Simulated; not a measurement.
# Li4Si2Zr, LDA: a self-consistent calculation at fixed positions

Program: an electronic-structure code (development build), plane waves with its own PAW datasets. The cell is a known structure type with other elements put in, at an estimated volume. It was generated, and needn't be a real material.

## Input

Lengths are in Å, energies in eV and positions fractional. Keys for the starting density, mixing and convergence are left out.

```yaml
crystal:
  lattice:
    - [4.73265, 0.0, 0.0]
    - [-2.366325, 4.098596, 0.0]
    - [-2.366325, 1.366199, 6.075453]
  atoms:
    - { symbol: Li, position: [0.787, 0.213, 0.361] }
    - { symbol: Li, position: [0.213, 0.787, 0.639] }
    - { symbol: Li, position: [0.927, 0.073, 0.781] }
    - { symbol: Li, position: [0.073, 0.927, 0.219] }
    - { symbol: Si, position: [0.635, 0.365, 0.905] }
    - { symbol: Si, position: [0.365, 0.635, 0.095] }
    - { symbol: Zr, position: [0.5, 0.5, 0.5] }
kpoints:
  mp_grid: { grid: [5, 5, 3], shift: [0.5, 0.5, 0.0] }
magnetization:
  spin_polarized: false
scf:
  occupations: { method: fermi_dirac }
  lower_state_search: "off"
hamiltonian:
  pseudopotentials: { kind: paw }
  xc: lda
basis:
  ecutwfc: 420
```

## Result

- Free energy: -6099.9768 eV per cell, -871.4253 eV per atom (its zero depends on the PAW datasets)
- Energy extrapolated to zero smearing: -6099.8916 eV per cell
- Valence electrons: 32
- k-points at the start of the run: 24
- Spin: not polarised

Electrons near each atom are the smooth valence density's integral over a sphere (radii in Å: Li 1.40, Si 1.40, Zr 1.40). The spheres may overlap, only waves up to 11 Å⁻¹ are summed, and the values aren't ionic charges.

| Atom | Electrons |
|---|---|
| Li 1 | 2.84 |
| Li 2 | 2.84 |
| Li 3 | 2.73 |
| Li 4 | 2.73 |
| Si 5 | 3.15 |
| Si 6 | 3.15 |
| Zr 7 | 10.22 |

Long-wave Fourier components of the smooth valence density, as its integral over the cell times exp(-iG·r), in electrons:

| h k l | d, Å | Re | Im |
|---|---|---|---|
| 0 0 1 | 6.075 | -7.40 | 0.00 |
| 1 0 0 | 3.999 | -5.56 | 0.00 |
| 0 1 0 | 3.999 | -5.56 | 0.00 |
| 1 -1 -1 | 3.999 | -5.56 | 0.00 |
| 1 0 -1 | 3.738 | 5.71 | 0.00 |
| 1 -1 0 | 3.738 | 5.71 | 0.00 |
| 0 1 1 | 3.738 | 5.71 | 0.00 |
| 0 1 -1 | 3.047 | 5.00 | 0.00 |
| 1 0 1 | 3.047 | 5.00 | 0.00 |
| 1 -1 -2 | 3.047 | 4.99 | 0.00 |
| 0 0 2 | 3.038 | 2.27 | 0.00 |
| 1 0 -2 | 2.724 | -3.58 | 0.00 |
| 1 -1 1 | 2.724 | -3.58 | 0.00 |
| 0 1 2 | 2.724 | -3.58 | 0.00 |

This state isn't known to be the ground state.
